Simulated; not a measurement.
# YAu, r2SCAN0: a self-consistent calculation at fixed positions

Program: an electronic-structure code (development build), plane waves with its own PAW datasets. The cell is a known structure type with other elements put in, at an estimated volume. It was generated, and needn't be a real material.

## Input

Lengths are in Å, energies in eV and positions fractional. Keys for the starting density, mixing and convergence are left out.

```yaml
crystal:
  lattice:
    - [3.613758, 0.0, 0.0]
    - [0.0, 3.613758, 0.0]
    - [0.0, 0.0, 3.613758]
  atoms:
    - { symbol: "Y", position: [0.0, 0.0, 0.0] }
    - { symbol: Au, position: [0.5, 0.5, 0.5] }
kpoints:
  mp_grid: { grid: [3, 3, 3], shift: [0, 0, 0] }
magnetization:
  spin_polarized: false
scf:
  occupations: { method: gaussian, width: 0.1379 }
hamiltonian:
  pseudopotentials: { kind: paw }
  xc: r2scan0
basis:
  ecutwfc: 500
```

## Result

The hybrid ran on the mesh above. Its free energy and density were then corrected to a 5×5×5 mesh, by adding the change that an r2SCAN run showed between the two meshes.

- Free energy: -17021.5158 eV per cell, -8510.7579 eV per atom (its zero depends on the PAW datasets)
- Valence electrons: 30
- k-points at the start of the run: 4
- Spin: not polarised

Electrons near each atom are the smooth valence density's integral over a sphere (radii in Å: Y 1.40, Au 1.40). The spheres may overlap, only waves up to 11 Å⁻¹ are summed, and the values aren't ionic charges.

| Atom | Electrons |
|---|---|
| Y 1 | 8.75 |
| Au 2 | 17.93 |

Long-wave Fourier components of the smooth valence density, as its integral over the cell times exp(-iG·r), in electrons:

| h k l | d, Å | Re | Im |
|---|---|---|---|
| 0 0 1 | 3.614 | -7.34 | 0.00 |
| 0 1 0 | 3.614 | -7.34 | 0.00 |
| 1 0 0 | 3.614 | -7.34 | 0.00 |
| 0 1 1 | 2.555 | 14.2 | 0.00 |
| 0 1 -1 | 2.555 | 14.2 | 0.00 |
| 1 0 1 | 2.555 | 14.2 | 0.00 |
| 1 0 -1 | 2.555 | 14.2 | 0.00 |
| 1 1 0 | 2.555 | 14.2 | 0.00 |
| 1 -1 0 | 2.555 | 14.2 | 0.00 |
| 1 1 1 | 2.086 | -4.27 | 0.00 |
| 1 1 -1 | 2.086 | -4.27 | 0.00 |
| 1 -1 1 | 2.086 | -4.27 | 0.00 |
| 1 -1 -1 | 2.086 | -4.27 | 0.00 |
| 0 0 2 | 1.807 | 8.04 | 0.00 |

A later search on this cell and these settings reached a state 33 meV per atom lower, so the state above isn't the ground state.
